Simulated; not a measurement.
# Er2As4Cu2, PBE: a self-consistent calculation at fixed positions

Program: an electronic-structure code (development build), plane waves with its own PAW datasets. The cell is strained, with displaced atoms. It was generated, and needn't be a real material.

## Input

Lengths are in Å, energies in eV and positions fractional. Keys for the starting density, mixing and convergence are left out.

```yaml
crystal:
  lattice:
    - [3.74715, -0.057753, -0.084288]
    - [-0.057753, 3.822948, 0.027878]
    - [-0.213763, 0.0707, 9.482627]
  atoms:
    - { symbol: Er, position: [0.247644, 0.247002, 0.229563] }
    - { symbol: Er, position: [0.733721, 0.789421, 0.747816] }
    - { symbol: As, position: [0.762367, 0.242888, 0.006282] }
    - { symbol: As, position: [0.248969, 0.774069, 0.999703] }
    - { symbol: As, position: [0.737188, 0.710753, 0.325326] }
    - { symbol: As, position: [0.23981, 0.261315, 0.664709] }
    - { symbol: Cu, position: [0.718468, 0.220652, 0.489417] }
    - { symbol: Cu, position: [0.22489, 0.744893, 0.506649] }
kpoints:
  mp_grid: { grid: [5, 5, 2], shift: [0.5, 0.0, 0.5] }
magnetization:
  spin_polarized: true
scf:
  occupations: { method: fermi_dirac }
hamiltonian:
  pseudopotentials: { kind: paw }
  xc: pbe
basis:
  ecutwfc: 420
```

## Result

- Free energy: -56854.4480 eV per cell, -7106.8060 eV per atom (its zero depends on the PAW datasets)
- Energy extrapolated to zero smearing: -56854.3527 eV per cell
- Valence electrons: 142
- k-points at the start of the run: 25
- Spin: collinear
- Total spin moment of the cell: about 0.0 μB

Electrons near each atom are the smooth valence density's integral over a sphere (radii in Å: Er 1.40, As 1.40, Cu 1.40). The spheres may overlap, only waves up to 11 Å⁻¹ are summed, and the values aren't ionic charges. The spin moments are the program's own, from other spheres that don't overlap.

| Atom | Electrons | Spin moment, μB |
|---|---|---|
| Er 1 | 20.17 | -2.64 |
| Er 2 | 20.11 | 2.63 |
| As 3 | 14.21 | -0.01 |
| As 4 | 14.18 | 0.01 |
| As 5 | 14.41 | -0.01 |
| As 6 | 14.49 | 0.00 |
| Cu 7 | 18.86 | 0.00 |
| Cu 8 | 18.89 | 0.00 |

Long-wave Fourier components of the smooth valence density, as the integral over the cell of the density times exp(-iG·r), in electrons:

| h k l | d, Å | Re | Im |
|---|---|---|---|
| 0 0 1 | 9.475 | -19.6 | -1.26 |
| 0 0 2 | 4.737 | 9.51 | -6.07 |
| 0 1 0 | 3.821 | 5.41 | -0.70 |
| 1 0 0 | 3.743 | -1.31 | -0.27 |
| 0 1 1 | 3.561 | -12.8 | 3.26 |
| 1 0 -1 | 3.536 | 11.8 | -1.39 |
| 0 1 -1 | 3.527 | 15.6 | -7.06 |
| 1 0 1 | 3.429 | -8.32 | -1.73 |
| 0 0 3 | 3.158 | 6.90 | -1.37 |
| 1 0 -2 | 3.003 | 24.3 | 0.20 |
| 0 1 2 | 2.994 | -15.7 | -1.88 |
| 0 1 -2 | 2.955 | 19.7 | 0.51 |
| 1 0 2 | 2.875 | -20.2 | -3.48 |
| 1 -1 0 | 2.715 | -1.55 | 2.03 |

This state isn't known to be the ground state. An open f shell has many self-consistent states, and a run often ends in a higher one.
